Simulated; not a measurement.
# O6W2, r2SCAN with spin-orbit coupling: a self-consistent calculation at fixed positions

Program: an electronic-structure code (development build), plane waves with its own PAW datasets. The cell is strained, with displaced atoms. It was generated, and needn't be a real material.

## Input

Lengths are in Å, energies in eV and positions fractional. Keys for the starting density, mixing and convergence are left out.

```yaml
crystal:
  lattice:
    - [5.55880409, -0.02997663, 0.04663151]
    - [-0.02997663, 5.57694917, 0.01201238]
    - [0.03142048, 0.00809398, 3.75196024]
  atoms:
    - { symbol: O, position: [0.25942199, 0.23392973, 0.4829244] }
    - { symbol: O, position: [0.75124361, 0.75567, 0.51936081] }
    - { symbol: W, position: [0.25304712, 0.23850244, 0.93713975], spin: 1, spin_axis: [0.00837, 0.00216, 0.99996] }
    - { symbol: W, position: [0.77230297, 0.7343451, 0.09107447], spin: 1, spin_axis: [0.00837, 0.00216, 0.99996] }
    - { symbol: O, position: [0.98759066, 0.99017291, 0.98958264] }
    - { symbol: O, position: [0.50711385, 0.99427868, 0.98803219] }
    - { symbol: O, position: [0.51642247, 0.49161047, 0.99845642] }
    - { symbol: O, position: [0.00592236, 0.50409829, 0.99154682] }
kpoints:
  mp_grid: { grid: [3, 3, 5], shift: [0.0, 0.0, 0.5] }
magnetization:
  noncollinear: true
  spin_orbit: true
scf:
  occupations: { method: cold, width: 0.0148 }
hamiltonian:
  pseudopotentials: { kind: paw_fr }
  xc: r2scan
basis:
  ecutwfc: 500
```

## Result

- Free energy: -24158.3306 eV per cell, -3019.7913 eV per atom (its zero depends on the PAW datasets)
- Energy extrapolated to zero smearing: -24158.3306 eV per cell
- Valence electrons: 64
- k-points at the start of the run: 45
- Spin: spinor wavefunctions, with every site's spin moment under 0.01 μB

Electrons near each atom are the smooth valence density's integral over a sphere (radii in Å: O 0.95, W 1.40). The spheres may overlap, only waves up to 11 Å⁻¹ are summed, and the values aren't ionic charges.

| Atom | Electrons |
|---|---|
| O 1 | 5.92 |
| O 2 | 6.03 |
| W 3 | 13.14 |
| W 4 | 13.84 |
| O 5 | 5.78 |
| O 6 | 5.66 |
| O 7 | 5.70 |
| O 8 | 5.78 |

Long-wave Fourier components of the smooth valence density, as the integral over the cell of the density times exp(-iG·r), in electrons:

| h k l | d, Å | Re | Im |
|---|---|---|---|
| 0 1 0 | 5.577 | 0.49 | 0.40 |
| 1 0 0 | 5.558 | 0.97 | 0.97 |
| 1 -1 0 | 3.958 | 27.7 | -3.91 |
| 1 1 0 | 3.916 | -27.9 | 0.75 |
| 0 0 1 | 3.752 | 25.4 | -0.26 |
| 1 0 1 | 3.134 | 6.79 | -0.22 |
| 0 1 1 | 3.119 | 5.02 | 0.66 |
| 0 1 -1 | 3.106 | -6.53 | -1.20 |
| 1 0 -1 | 3.086 | -4.73 | 0.65 |
| 0 2 0 | 2.788 | -4.20 | -1.75 |
| 2 0 0 | 2.779 | -4.28 | 1.78 |
| 1 -1 1 | 2.735 | 1.96 | -2.61 |
| 1 1 1 | 2.729 | -2.59 | 1.32 |
| 1 -1 -1 | 2.711 | 3.27 | -0.41 |

This state isn't known to be the ground state.
